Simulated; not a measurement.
# Au2Gd2, r2SCAN: a self-consistent calculation at fixed positions

Program: an electronic-structure code (development build), plane waves with its own PAW datasets. The cell is strained, with displaced atoms. It was generated, and needn't be a real material.

## Input

Lengths are in Å, energies in eV and positions fractional. Keys for the starting density, mixing and convergence are left out.

```yaml
crystal:
  lattice:
    - [7.111068, -0.001849, 0.016139]
    - [-0.000924, 3.549823, -0.039709]
    - [0.008069, -0.039709, 3.657385]
  atoms:
    - { symbol: Au, position: [0.980069, 0.950855, 0.931514] }
    - { symbol: Au, position: [0.467309, 0.003002, 0.96771] }
    - { symbol: Gd, position: [0.272118, 0.461899, 0.598941] }
    - { symbol: Gd, position: [0.753603, 0.523332, 0.49381] }
kpoints:
  mp_grid: { grid: [3, 5, 5], shift: [0.5, 0.5, 0.5] }
magnetization:
  spin_polarized: false
scf:
  occupations: { method: fermi_dirac }
  lower_state_search: standard
hamiltonian:
  pseudopotentials: { kind: paw }
  xc: r2scan
basis:
  ecutwfc: 500
```

## Result

- Free energy: -45006.0934 eV per cell, -11251.5233 eV per atom (its zero depends on the PAW datasets)
- Energy extrapolated to zero smearing: -45005.9739 eV per cell
- Valence electrons: 74
- k-points at the start of the run: 38
- Spin: not polarised

Electrons near each atom are the smooth valence density's integral over a sphere (radii in Å: Au 1.40, Gd 1.40). The spheres may overlap, only waves up to 11 Å⁻¹ are summed, and the values aren't ionic charges.

| Atom | Electrons |
|---|---|
| Au 1 | 17.98 |
| Au 2 | 18.07 |
| Gd 3 | 16.07 |
| Gd 4 | 15.92 |

Long-wave Fourier components of the smooth valence density, as the integral over the cell of the density times exp(-iG·r), in electrons:

| h k l | d, Å | Re | Im |
|---|---|---|---|
| 1 0 0 | 7.111 | -1.62 | -1.23 |
| 0 0 1 | 3.657 | 3.66 | 15.2 |
| 2 0 0 | 3.555 | 1.76 | 12.6 |
| 0 1 0 | 3.549 | 2.71 | 2.76 |
| 1 0 1 | 3.258 | 7.07 | -1.47 |
| 1 0 -1 | 3.246 | -6.47 | -5.05 |
| 1 -1 0 | 3.176 | 5.55 | -5.73 |
| 1 1 0 | 3.175 | -3.87 | 3.04 |
| 0 1 -1 | 2.575 | 34.7 | 1.79 |
| 2 0 1 | 2.555 | 30.5 | 4.87 |
| 2 0 -1 | 2.543 | 36.9 | 2.54 |
| 0 1 1 | 2.519 | 34.0 | 4.11 |
| 2 -1 0 | 2.512 | 35.2 | 0.01 |
| 2 1 0 | 2.511 | 34.9 | 6.86 |

This state isn't known to be the ground state. Spin polarisation was switched off, and a magnetic state may lie much lower.
